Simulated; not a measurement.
# Li2AgAl, PBE: a self-consistent calculation at fixed positions

Program: an electronic-structure code (development build), plane waves with its own PAW datasets. The cell matches entry 1509206 of the Crystallography Open Database, at 1.004 times its volume per atom.

## Input

Lengths are in Å, energies in eV and positions fractional. Keys for the starting density, mixing and convergence are left out.

```yaml
crystal:
  lattice:
    - [0.0, 3.179269, 3.179269]
    - [3.179269, 0.0, 3.179269]
    - [3.179269, 3.179269, 0.0]
  atoms:
    - { symbol: Li, position: [0.5, 0.5, 0.5] }
    - { symbol: Ag, position: [0.75, 0.75, 0.75] }
    - { symbol: Al, position: [0.0, 0.0, 0.0] }
    - { symbol: Li, position: [0.25, 0.25, 0.25] }
kpoints:
  mp_grid: { grid: [5, 5, 5], shift: [0.0, 0.0, 0.0] }
magnetization:
  spin_polarized: false
scf:
  occupations: { method: fermi_dirac }
  lower_state_search: "off"
hamiltonian:
  pseudopotentials: { kind: paw }
  xc: pbe
basis:
  ecutwfc: 420
```

## Result

- Free energy: -8538.4474 eV per cell, -2134.6118 eV per atom (its zero depends on the PAW datasets)
- Energy extrapolated to zero smearing: -8538.4188 eV per cell
- Valence electrons: 28
- k-points at the start of the run: 10
- Spin: not polarised

Electrons near each atom are the smooth valence density's integral over a sphere (radii in Å: Li 1.40, Ag 1.40, Al 1.40). The spheres may overlap, only waves up to 11 Å⁻¹ are summed, and the values aren't ionic charges.

| Atom | Electrons |
|---|---|
| Li 1 | 2.78 |
| Ag 2 | 18.13 |
| Al 3 | 1.97 |
| Li 4 | 2.77 |

Long-wave Fourier components of the smooth valence density, as the integral over the cell of the density times exp(-iG·r), in electrons:

| h k l | d, Å | Re | Im |
|---|---|---|---|
| 1 1 1 | 3.671 | -1.13 | -12.2 |
| 0 0 1 | 3.671 | -1.13 | 12.2 |
| 0 1 0 | 3.671 | -1.13 | 12.2 |
| 1 0 0 | 3.671 | -1.13 | 12.2 |
| 0 1 1 | 3.179 | -12.5 | 0.00 |
| 1 0 1 | 3.179 | -12.5 | 0.00 |
| 1 1 0 | 3.179 | -12.5 | 0.00 |
| 0 1 -1 | 2.248 | 12.7 | 0.00 |
| 1 0 -1 | 2.248 | 12.7 | 0.00 |
| 1 1 2 | 2.248 | 12.7 | 0.00 |
| 1 2 1 | 2.248 | 12.7 | 0.00 |
| 1 -1 0 | 2.248 | 12.7 | 0.00 |
| 2 1 1 | 2.248 | 12.7 | 0.00 |
| 0 1 2 | 1.917 | -1.60 | -6.35 |

This state isn't known to be the ground state.
